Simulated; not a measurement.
# ZrIr, PBE0: a self-consistent calculation at fixed positions

Program: an electronic-structure code (development build), plane waves with its own PAW datasets. The cell is a known structure type with other elements put in, at an estimated volume. It was generated, and needn't be a real material.

## Input

Lengths are in Å, energies in eV and positions fractional. Keys for the starting density, mixing and convergence are left out.

```yaml
crystal:
  lattice:
    - [3.289193, 0.0, 0.0]
    - [0.0, 3.289193, 0.0]
    - [0.0, 0.0, 3.289193]
  atoms:
    - { symbol: Zr, position: [0.5, 0.5, 0.5] }
    - { symbol: Ir, position: [0.0, 0.0, 0.0] }
kpoints:
  mp_grid: { grid: [4, 4, 4], shift: [0, 0, 0] }
magnetization:
  spin_polarized: false
scf:
  occupations: { method: fermi_dirac, width: 0.0245 }
hamiltonian:
  pseudopotentials: { kind: paw }
  xc: pbe0
basis:
  ecutwfc: 420
```

## Result

The hybrid ran on the mesh above. Its free energy and density were then corrected to a 6×6×6 mesh, by adding the change that a PBE run showed between the two meshes.

- Free energy: -16121.6563 eV per cell, -8060.8282 eV per atom (its zero depends on the PAW datasets)
- Valence electrons: 29
- k-points at the start of the run: 10
- Spin: not polarised

Electrons near each atom are the smooth valence density's integral over a sphere (radii in Å: Zr 1.40, Ir 1.40). The spheres may overlap, only waves up to 11 Å⁻¹ are summed, and the values aren't ionic charges.

| Atom | Electrons |
|---|---|
| Zr 1 | 10.08 |
| Ir 2 | 16.09 |

Long-wave Fourier components of the smooth valence density, as its integral over the cell times exp(-iG·r), in electrons:

| h k l | d, Å | Re | Im |
|---|---|---|---|
| 0 0 1 | 3.289 | 4.39 | 0.00 |
| 0 1 0 | 3.289 | 4.39 | 0.00 |
| 1 0 0 | 3.289 | 4.39 | 0.00 |
| 0 1 1 | 2.326 | 11.4 | 0.00 |
| 0 1 -1 | 2.326 | 11.4 | 0.00 |
| 1 0 1 | 2.326 | 11.4 | 0.00 |
| 1 0 -1 | 2.326 | 11.4 | 0.00 |
| 1 1 0 | 2.326 | 11.4 | 0.00 |
| 1 -1 0 | 2.326 | 11.4 | 0.00 |
| 1 1 1 | 1.899 | 2.23 | 0.00 |
| 1 1 -1 | 1.899 | 2.23 | 0.00 |
| 1 -1 1 | 1.899 | 2.23 | 0.00 |
| 1 -1 -1 | 1.899 | 2.23 | 0.00 |
| 0 0 2 | 1.645 | 5.62 | 0.00 |

This state isn't known to be the ground state.
